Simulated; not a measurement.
# V2Pb2O6, PBE +U: a self-consistent calculation at fixed positions

Program: an electronic-structure code (development build), plane waves with its own PAW datasets. The cell matches entry 4000425 of the Crystallography Open Database, at 1.007 times its volume per atom.

## Input

Lengths are in Å, energies in eV and positions fractional. Keys for the starting density, mixing and convergence are left out.

```yaml
crystal:
  lattice:
    - [3.80845439, 3.80845439, 0.0]
    - [0.0, 3.80845439, 4.68062908]
    - [3.80845439, 0.0, 4.68062908]
  atoms:
    - { symbol: V, position: [0.0, 0.0, 0.0], spin: 2.0 }
    - { symbol: V, position: [0.5, 0.5, 0.5], spin: -2.0 }
    - { symbol: Pb, position: [0.2146, 0.2854, 0.2854] }
    - { symbol: Pb, position: [0.7146, 0.7854, 0.7854] }
    - { symbol: O, position: [0.3097, 0.6903, 0.1903] }
    - { symbol: O, position: [0.8097, 0.1903, 0.6903] }
    - { symbol: O, position: [0.3097, 0.1903, 0.6903] }
    - { symbol: O, position: [0.8097, 0.6903, 0.1903] }
    - { symbol: O, position: [0.321, 0.679, 0.679] }
    - { symbol: O, position: [0.821, 0.179, 0.179] }
kpoints:
  mp_grid: { grid: [4, 4, 4], shift: [0.0, 0.5, 0.5] }
magnetization:
  spin_polarized: true
scf:
  occupations: { method: fermi_dirac, width: 0.1306 }
hamiltonian:
  pseudopotentials: { kind: paw }
  xc: pbe
  hubbard:
    projectors: all-electron-ortho-atomic
    sites: [{ species: V, l: d, u_eff: 3.94 }]
basis:
  ecutwfc: 420
```

## Result

- Free energy: -33039.5379 eV per cell, -3303.9538 eV per atom (its zero depends on the PAW datasets)
- Energy extrapolated to zero smearing: -33039.5376 eV per cell
- Valence electrons: 90
- k-points at the start of the run: 11
- Spin: collinear
- Total spin moment of the cell: about 0.0 μB

Electrons near each atom are the smooth valence density's integral over a sphere (radii in Å: V 1.40, Pb 1.40, O 0.95). The spheres may overlap, only waves up to 11 Å⁻¹ are summed, and the values aren't ionic charges. The spin moments are the program's own, from other spheres that don't overlap.

| Atom | Electrons | Spin moment, μB |
|---|---|---|
| V 1 | 13.33 | 0.74 |
| V 2 | 13.33 | -0.74 |
| Pb 3 | 11.93 | 0.00 |
| Pb 4 | 11.93 | 0.00 |
| O 5 | 5.72 | 0.00 |
| O 6 | 5.72 | 0.00 |
| O 7 | 5.72 | 0.00 |
| O 8 | 5.72 | 0.00 |
| O 9 | 5.69 | 0.08 |
| O 10 | 5.69 | -0.08 |

Long-wave Fourier components of the smooth valence density, as its integral over the cell times exp(-iG·r), in electrons:

| h k l | d, Å | Re | Im |
|---|---|---|---|
| 0 1 1 | 4.681 | 11.0 | 15.1 |
| 1 0 1 | 3.808 | 10.5 | 0.00 |
| 1 1 0 | 3.808 | 10.5 | 0.00 |
| 1 0 -1 | 2.954 | 24.0 | 13.3 |
| 1 1 2 | 2.954 | 24.0 | -13.3 |
| 1 2 1 | 2.954 | 24.0 | -13.3 |
| 1 -1 0 | 2.954 | 24.0 | 13.3 |
| 0 1 -1 | 2.693 | 19.9 | 0.00 |
| 2 1 1 | 2.693 | 19.9 | 0.00 |
| 0 2 2 | 2.340 | 20.0 | 13.4 |
| 0 0 2 | 2.334 | -11.9 | -11.1 |
| 0 2 0 | 2.334 | -11.9 | -11.1 |
| 2 0 0 | 2.334 | -11.9 | 11.1 |
| 2 2 2 | 2.334 | -11.9 | -11.1 |

This state isn't known to be the ground state.
